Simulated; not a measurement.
# Al2F2O8, LDA: a self-consistent calculation at fixed positions

Program: an electronic-structure code (development build), plane waves with its own PAW datasets. The cell is a known structure type with other elements put in, then strained and with its atoms displaced. It was generated, and needn't be a real material.

## Input

Lengths are in Å, energies in eV and positions fractional. Keys for the starting density, mixing and convergence are left out.

```yaml
crystal:
  lattice:
    - [4.727381, -0.012212, 0.035147]
    - [-2.345075, 4.280987, 0.05039]
    - [0.057431, 0.127478, 8.107159]
  atoms:
    - { symbol: Al, position: [0.353395, 0.633276, 0.062705] }
    - { symbol: Al, position: [0.630595, 0.353371, 0.566256] }
    - { symbol: F, position: [0.322316, 0.704686, 0.439449] }
    - { symbol: F, position: [0.679004, 0.286104, 0.934823] }
    - { symbol: O, position: [0.339658, 0.670576, 0.259927] }
    - { symbol: O, position: [0.668625, 0.328632, 0.764046] }
    - { symbol: O, position: [0.53401, 0.970264, 0.974712] }
    - { symbol: O, position: [0.455012, 0.016734, 0.477413] }
    - { symbol: O, position: [0.999048, 0.448476, 0.988946] }
    - { symbol: O, position: [0.986171, 0.549536, 0.484636] }
    - { symbol: O, position: [0.532577, 0.435376, 0.027391] }
    - { symbol: O, position: [0.465961, 0.553816, 0.525462] }
kpoints:
  mp_grid: { grid: [4, 4, 3], shift: [0.0, 0.0, 0.0] }
magnetization:
  spin_polarized: false
scf:
  occupations: { method: fermi_dirac }
  lower_state_search: "off"
hamiltonian:
  pseudopotentials: { kind: paw }
  xc: lda
basis:
  ecutwfc: 420
```

## Result

- Free energy: -7008.2151 eV per cell, -584.0179 eV per atom (its zero depends on the PAW datasets)
- Energy extrapolated to zero smearing: -7008.2021 eV per cell
- Valence electrons: 68
- k-points at the start of the run: 26
- Spin: not polarised

Electrons near each atom are the smooth valence density's integral over a sphere (radii in Å: Al 1.40, F 0.96, O 0.95). The spheres may overlap, only waves up to 11 Å⁻¹ are summed, and the values aren't ionic charges.

| Atom | Electrons |
|---|---|
| Al 1 | 6.57 |
| Al 2 | 6.53 |
| F 3 | 7.17 |
| F 4 | 7.24 |
| O 5 | 5.76 |
| O 6 | 5.85 |
| O 7 | 5.90 |
| O 8 | 5.86 |
| O 9 | 5.85 |
| O 10 | 5.82 |
| O 11 | 5.82 |
| O 12 | 5.89 |

Long-wave Fourier components of the smooth valence density, as its integral over the cell times exp(-iG·r), in electrons:

| h k l | d, Å | Re | Im |
|---|---|---|---|
| 0 0 1 | 8.104 | 0.11 | 0.03 |
| 0 1 0 | 4.273 | -18.6 | -0.09 |
| 1 0 0 | 4.139 | -21.2 | 0.18 |
| 1 -1 0 | 4.134 | -24.5 | -0.15 |
| 0 0 2 | 4.052 | 28.4 | 9.13 |
| 0 1 1 | 3.830 | 13.0 | -13.8 |
| 0 1 -1 | 3.732 | -12.3 | -14.4 |
| 1 0 1 | 3.728 | -12.6 | 12.1 |
| 1 -1 -1 | 3.687 | -10.5 | -3.09 |
| 1 -1 1 | 3.679 | 9.41 | -3.90 |
| 1 0 -1 | 3.645 | 12.5 | 12.1 |
| 0 1 2 | 2.988 | -5.52 | 2.14 |
| 1 0 2 | 2.937 | -6.67 | -1.62 |
| 1 -1 -2 | 2.897 | -9.35 | 11.3 |

This state isn't known to be the ground state.
